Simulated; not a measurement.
# RuNLi, a composed functional: a self-consistent calculation at fixed positions

Program: an electronic-structure code (development build), plane waves with its own PAW datasets. The cell is a known structure type with other elements put in, at an estimated volume. It was generated, and needn't be a real material.

## Input

Lengths are in Å, energies in eV and positions fractional. Keys for the starting density, mixing and convergence are left out.

```yaml
crystal:
  lattice:
    - [1.958795, 3.392728, 0.0]
    - [-1.958795, 3.392728, 0.0]
    - [0.0, 0.0, 3.690331]
  atoms:
    - { symbol: Ru, position: [0.6667, 0.6666, 0.0], spin: 2.0 }
    - { symbol: "N", position: [0.6667, 0.6666, 0.5] }
    - { symbol: Li, position: [0.0, 0.0, 0.5] }
kpoints:
  mp_grid: { grid: [5, 5, 5], shift: [0, 0, 0] }
magnetization:
  spin_polarized: true
scf:
  occupations: { method: cold, width: 0.0706 }
hamiltonian:
  pseudopotentials: { kind: paw }
  xc:
    exchange: pbe
    correlation: pbe
    exx: { coeff: 0.446, omega: 0.226 }
basis:
  ecutwfc: 420
```

## Result

- Free energy: -6469.0407 eV per cell, -2156.3469 eV per atom (its zero depends on the PAW datasets)
- Energy extrapolated to zero smearing: -6469.0404 eV per cell
- Valence electrons: 24
- k-points at the start of the run: 27
- Spin: collinear
- Total spin moment of the cell: about 0.1 μB

Electrons near each atom are the smooth valence density's integral over a sphere (radii in Å: Ru 1.40, N 1.02, Li 1.40). The spheres may overlap, only waves up to 11 Å⁻¹ are summed, and the values aren't ionic charges. The spin moments are the program's own, from other spheres that don't overlap.

| Atom | Electrons | Spin moment, μB |
|---|---|---|
| Ru 1 | 15.51 | 0.04 |
| N 2 | 5.03 | -0.01 |
| Li 3 | 2.78 | 0.00 |

Long-wave Fourier components of the smooth valence density, as its integral over the cell times exp(-iG·r), in electrons:

| h k l | d, Å | Re | Im |
|---|---|---|---|
| 0 0 1 | 3.690 | 5.41 | 0.00 |
| 0 1 0 | 3.393 | -5.16 | 12.3 |
| 1 0 0 | 3.393 | -5.16 | 12.3 |
| 1 1 0 | 3.393 | -5.16 | -12.3 |
| 0 1 1 | 2.498 | -4.23 | 4.45 |
| 0 1 -1 | 2.498 | -4.23 | 4.45 |
| 1 0 1 | 2.498 | -4.23 | 4.45 |
| 1 0 -1 | 2.498 | -4.23 | 4.45 |
| 1 1 1 | 2.498 | -4.23 | -4.45 |
| 1 1 -1 | 2.498 | -4.23 | -4.45 |
| 1 2 0 | 1.959 | 8.93 | 0.00 |
| 1 -1 0 | 1.959 | 8.93 | 0.00 |
| 2 1 0 | 1.959 | 8.93 | 0.00 |
| 0 0 2 | 1.845 | 8.38 | 0.00 |

A later search on this cell and these settings reached a state 14 meV per atom lower, so the state above isn't the ground state.
